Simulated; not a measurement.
# Hg3Ti2Cu, PBE with spin-orbit coupling: a self-consistent calculation at fixed positions

Program: an electronic-structure code (development build), plane waves with its own PAW datasets. The cell is a known structure type with other elements put in, at an estimated volume. It was generated, and needn't be a real material.

## Input

Lengths are in Å, energies in eV and positions fractional. Keys for the starting density, mixing and convergence are left out.

```yaml
crystal:
  lattice:
    - [3.876984, 0.0, 0.0]
    - [0.0, 3.876984, 0.0]
    - [0.0, 0.0, 8.541361]
  atoms:
    - { symbol: Hg, position: [0.0, 0.5, 0.3835] }
    - { symbol: Hg, position: [0.5, 0.0, 0.6165] }
    - { symbol: Ti, position: [0.0, 0.5, 0.7315], spin: 1, spin_axis: [0.0, 0.0, 1.0] }
    - { symbol: Ti, position: [0.5, 0.0, 0.2685], spin: 1, spin_axis: [0.0, 0.0, 1.0] }
    - { symbol: Hg, position: [0.5, 0.5, 0.0] }
    - { symbol: Cu, position: [0.0, 0.0, 0.0], spin: 1, spin_axis: [0.0, 0.0, 1.0] }
kpoints:
  mp_grid: { grid: [5, 5, 2], shift: [0.5, 0.5, 0.5] }
magnetization:
  noncollinear: true
  spin_orbit: true
scf:
  occupations: { method: fermi_dirac }
hamiltonian:
  pseudopotentials: { kind: paw_fr }
  xc: pbe
basis:
  ecutwfc: 420
```

## Result

- Free energy: -53185.6597 eV per cell, -8864.2766 eV per atom (its zero depends on the PAW datasets)
- Energy extrapolated to zero smearing: -53185.5320 eV per cell
- Valence electrons: 103
- k-points at the start of the run: 9
- Spin: spinor wavefunctions
- Total spin moment of the cell: about (0.0, 0.0, 3.4) μB

Electrons near each atom are the smooth valence density's integral over a sphere (radii in Å: Hg 1.40, Ti 1.40, Cu 1.40). The spheres may overlap, only waves up to 11 Å⁻¹ are summed, and the values aren't ionic charges. The spin moments are the program's own, under a smooth weight round each atom that overlaps its neighbours', so an atom can show some of a neighbour's spin and they needn't add up to the total.

| Atom | Electrons | Spin moment (x, y, z), μB |
|---|---|---|
| Hg 1 | 18.66 | 0.00, 0.00, 0.05 |
| Hg 2 | 18.66 | 0.00, 0.00, 0.05 |
| Ti 3 | 10.59 | 0.00, 0.00, 1.10 |
| Ti 4 | 10.59 | 0.00, 0.00, 1.10 |
| Hg 5 | 18.65 | 0.00, 0.00, 0.04 |
| Cu 6 | 18.36 | 0.00, 0.00, 0.05 |

Long-wave Fourier components of the smooth valence density, as its integral over the cell times exp(-iG·r), in electrons:

| h k l | d, Å | Re | Im |
|---|---|---|---|
| 0 0 1 | 8.541 | 6.59 | 0.00 |
| 0 0 2 | 4.271 | 17.8 | 0.00 |
| 0 1 0 | 3.877 | 1.17 | 0.00 |
| 1 0 0 | 3.877 | 1.17 | 0.00 |
| 0 1 1 | 3.530 | 1.48 | 2.72 |
| 0 1 -1 | 3.530 | 1.48 | -2.72 |
| 1 0 1 | 3.530 | 1.48 | -2.72 |
| 1 0 -1 | 3.530 | 1.48 | 2.72 |
| 0 1 2 | 2.871 | 2.26 | -20.6 |
| 0 1 -2 | 2.871 | 2.26 | 20.6 |
| 1 0 2 | 2.871 | 2.26 | 20.6 |
| 1 0 -2 | 2.871 | 2.26 | -20.6 |
| 0 0 3 | 2.847 | 44.7 | 0.00 |
| 1 1 0 | 2.741 | -11.0 | 0.00 |

This state isn't known to be the ground state.
